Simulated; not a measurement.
# Co2Sb2S2, PBE0: a self-consistent calculation at fixed positions

Program: an electronic-structure code (development build), plane waves with its own PAW datasets. The cell matches entry 9004093 of the Crystallography Open Database, at 0.961 times its volume per atom.

## Input

Lengths are in Å, energies in eV and positions fractional. Keys for the starting density, mixing and convergence are left out.

```yaml
crystal:
  lattice:
    - [4.80854855, 0.0, 0.0]
    - [0.0, 5.77460006, 0.0]
    - [0.0, 0.0, 3.56027974]
  atoms:
    - { symbol: Co, position: [0.2806, 0.0, 0.0], spin: 3.0 }
    - { symbol: Co, position: [0.7194, 0.5, 0.5], spin: 3.0 }
    - { symbol: Sb, position: [0.0412, 0.374, 0.0], spin: 0.0 }
    - { symbol: Sb, position: [0.9588, 0.874, 0.5], spin: 0.0 }
    - { symbol: S, position: [0.454, 0.6337, 0.0], spin: 0.0 }
    - { symbol: S, position: [0.546, 0.1337, 0.5], spin: 0.0 }
kpoints:
  mp_grid: { grid: [2, 2, 3], shift: [0, 0, 0] }
magnetization:
  spin_polarized: true
scf:
  occupations: { method: fermi_dirac }
hamiltonian:
  pseudopotentials: { kind: paw }
  xc: pbe0
basis:
  ecutwfc: 420
```

## Result

The hybrid ran on the mesh above. Its free energy and density were then corrected to a 4×3×5 mesh, by adding the change that a PBE run showed between the two meshes.

- Free energy: -25031.9287 eV per cell, -4171.9881 eV per atom (its zero depends on the PAW datasets)
- Valence electrons: 76
- k-points at the start of the run: 8
- Spin: collinear, with every site's spin moment under 0.01 μB

Electrons near each atom are the smooth valence density's integral over a sphere (radii in Å: Co 1.39, Sb 1.40, S 1.32). The spheres may overlap, only waves up to 11 Å⁻¹ are summed, and the values aren't ionic charges.

| Atom | Electrons |
|---|---|
| Co 1 | 17.25 |
| Co 2 | 17.25 |
| Sb 3 | 13.28 |
| Sb 4 | 13.28 |
| S 5 | 5.51 |
| S 6 | 5.51 |

Long-wave Fourier components of the smooth valence density, as its integral over the cell times exp(-iG·r), in electrons:

| h k l | d, Å | Re | Im |
|---|---|---|---|
| 1 0 0 | 4.809 | 8.87 | 0.00 |
| 1 1 0 | 3.695 | -2.29 | -22.3 |
| 1 -1 0 | 3.695 | 2.29 | -22.3 |
| 0 1 1 | 3.031 | 9.42 | -8.79 |
| 0 1 -1 | 3.031 | 9.42 | -8.79 |
| 0 2 0 | 2.887 | 24.1 | 12.3 |
| 1 0 1 | 2.861 | 0.00 | -30.0 |
| 1 0 -1 | 2.861 | 0.00 | -30.0 |
| 1 1 1 | 2.564 | -12.3 | -13.2 |
| 1 1 -1 | 2.564 | -12.3 | -13.2 |
| 1 -1 1 | 2.564 | -12.3 | 13.2 |
| 1 -1 -1 | 2.564 | -12.3 | 13.2 |
| 1 2 0 | 2.475 | -4.04 | 17.7 |
| 1 -2 0 | 2.475 | -4.04 | -17.7 |

This state isn't known to be the ground state. A hybrid can settle in a wrong state on a partly filled d or f shell, so these values are doubtful.
